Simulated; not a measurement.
# Mn2S4K4, PBE: a self-consistent calculation at fixed positions

Program: an electronic-structure code (development build), plane waves with its own PAW datasets. The cell is a known structure type with other elements put in, then strained and with its atoms displaced. It was generated, and needn't be a real material.

## Input

Lengths are in Å, energies in eV and positions fractional. Keys for the starting density, mixing and convergence are left out.

```yaml
crystal:
  lattice:
    - [-0.045263, -0.081223, 6.332858]
    - [7.233827, 0.002181, -0.051391]
    - [3.641603, 6.902699, -3.27915]
  atoms:
    - { symbol: Mn, position: [0.244501, 0.969526, 0.994877] }
    - { symbol: Mn, position: [0.718363, 0.012088, 0.994492] }
    - { symbol: S, position: [0.864012, 0.2853, 0.796162] }
    - { symbol: S, position: [0.088202, 0.740311, 0.177294] }
    - { symbol: S, position: [0.610682, 0.081464, 0.202321] }
    - { symbol: S, position: [0.424254, 0.927699, 0.814766] }
    - { symbol: K, position: [0.118879, 0.192099, 0.282313] }
    - { symbol: K, position: [0.858234, 0.818423, 0.710225] }
    - { symbol: K, position: [0.342037, 0.484594, 0.685693] }
    - { symbol: K, position: [0.649827, 0.528038, 0.305612] }
kpoints:
  mp_grid: { grid: [3, 3, 3], shift: [0.0, 0.5, 0.0] }
magnetization:
  spin_polarized: false
scf:
  occupations: { method: fermi_dirac }
  lower_state_search: "off"
hamiltonian:
  pseudopotentials: { kind: paw }
  xc: pbe
basis:
  ecutwfc: 420
```

## Result

- Free energy: -17562.5152 eV per cell, -1756.2515 eV per atom (its zero depends on the PAW datasets)
- Energy extrapolated to zero smearing: -17562.3094 eV per cell
- Valence electrons: 90
- k-points at the start of the run: 14
- Spin: not polarised

Electrons near each atom are the smooth valence density's integral over a sphere (radii in Å: Mn 1.40, S 1.32, K 1.40). The spheres may overlap, only waves up to 11 Å⁻¹ are summed, and the values aren't ionic charges.

| Atom | Electrons |
|---|---|
| Mn 1 | 14.31 |
| Mn 2 | 14.55 |
| S 3 | 5.22 |
| S 4 | 5.31 |
| S 5 | 5.24 |
| S 6 | 5.40 |
| K 7 | 7.81 |
| K 8 | 7.82 |
| K 9 | 7.81 |
| K 10 | 7.81 |

Long-wave Fourier components of the smooth valence density, as its integral over the cell times exp(-iG·r), in electrons:

| h k l | d, Å | Re | Im |
|---|---|---|---|
| 0 0 1 | 6.859 | 26.1 | 0.80 |
| 0 1 1 | 6.399 | 27.2 | 2.60 |
| 0 1 0 | 6.397 | 25.6 | 1.78 |
| 1 0 -1 | 5.805 | -1.37 | 1.15 |
| 1 0 0 | 5.693 | -1.25 | 2.36 |
| 1 -1 -1 | 4.798 | -7.90 | 0.01 |
| 1 1 0 | 4.731 | 2.40 | 0.83 |
| 1 -1 -2 | 3.968 | -12.8 | 0.04 |
| 1 1 -1 | 3.929 | 9.29 | 0.70 |
| 1 -1 0 | 3.896 | 1.46 | 0.73 |
| 0 1 2 | 3.866 | 29.8 | 4.60 |
| 0 1 -1 | 3.865 | 34.1 | 1.21 |
| 1 1 1 | 3.860 | -8.48 | -0.32 |
| 1 0 -2 | 3.753 | -0.26 | -0.75 |

This state isn't known to be the ground state.
